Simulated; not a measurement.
# Na4I4, PBE: a self-consistent calculation at fixed positions

Program: an electronic-structure code (development build), plane waves with its own PAW datasets. The cell is strained, with displaced atoms. It was generated, and needn't be a real material.

## Input

Lengths are in Å, energies in eV and positions fractional. Keys for the starting density, mixing and convergence are left out.

```yaml
crystal:
  lattice:
    - [7.278229, -0.000527, 0.007853]
    - [-0.000446, 7.299864, -0.002596]
    - [0.00713, -0.004497, 7.503519]
  atoms:
    - { symbol: Na, position: [0.27916, 0.208957, 0.235903] }
    - { symbol: Na, position: [0.735753, 0.763428, 0.230932] }
    - { symbol: Na, position: [0.24321, 0.784969, 0.771714] }
    - { symbol: Na, position: [0.739135, 0.248349, 0.74278] }
    - { symbol: I, position: [0.529218, 0.481956, 0.004585] }
    - { symbol: I, position: [0.506899, 0.013301, 0.551196] }
    - { symbol: I, position: [0.004444, 0.537566, 0.512811] }
    - { symbol: I, position: [0.992578, 0.995914, 0.010186] }
kpoints:
  mp_grid: { grid: [3, 3, 3], shift: [0.5, 0.5, 0.5] }
magnetization:
  spin_polarized: false
scf:
  occupations: { method: fermi_dirac }
  lower_state_search: "off"
hamiltonian:
  pseudopotentials: { kind: paw }
  xc: pbe
basis:
  ecutwfc: 420
```

## Result

- Free energy: -36006.7215 eV per cell, -4500.8402 eV per atom (its zero depends on the PAW datasets)
- Energy extrapolated to zero smearing: -36006.7215 eV per cell
- Valence electrons: 104
- k-points at the start of the run: 14
- Spin: not polarised

Electrons near each atom are the smooth valence density's integral over a sphere (radii in Å: Na 1.40, I 1.40). The spheres may overlap, only waves up to 11 Å⁻¹ are summed, and the values aren't ionic charges.

| Atom | Electrons |
|---|---|
| Na 1 | 8.14 |
| Na 2 | 8.17 |
| Na 3 | 8.19 |
| Na 4 | 8.24 |
| I 5 | 15.13 |
| I 6 | 15.15 |
| I 7 | 15.11 |
| I 8 | 15.14 |

Long-wave Fourier components of the smooth valence density, as its integral over the cell times exp(-iG·r), in electrons:

| h k l | d, Å | Re | Im |
|---|---|---|---|
| 0 0 1 | 7.503 | 3.21 | 4.80 |
| 0 1 0 | 7.300 | 5.01 | 1.04 |
| 1 0 0 | 7.278 | -2.12 | 3.91 |
| 0 1 -1 | 5.235 | 0.33 | -3.82 |
| 0 1 1 | 5.230 | 1.41 | 0.22 |
| 1 0 1 | 5.230 | -0.63 | -0.06 |
| 1 0 -1 | 5.219 | -0.60 | 3.88 |
| 1 -1 0 | 5.154 | -0.89 | -11.8 |
| 1 1 0 | 5.154 | 0.43 | 4.17 |
| 1 -1 1 | 4.253 | 51.8 | -35.4 |
| 1 1 1 | 4.250 | 48.9 | 17.8 |
| 1 1 -1 | 4.247 | 50.2 | -28.1 |
| 1 -1 -1 | 4.244 | 50.2 | 33.9 |
| 0 0 2 | 3.752 | 17.3 | -13.1 |

This state isn't known to be the ground state.
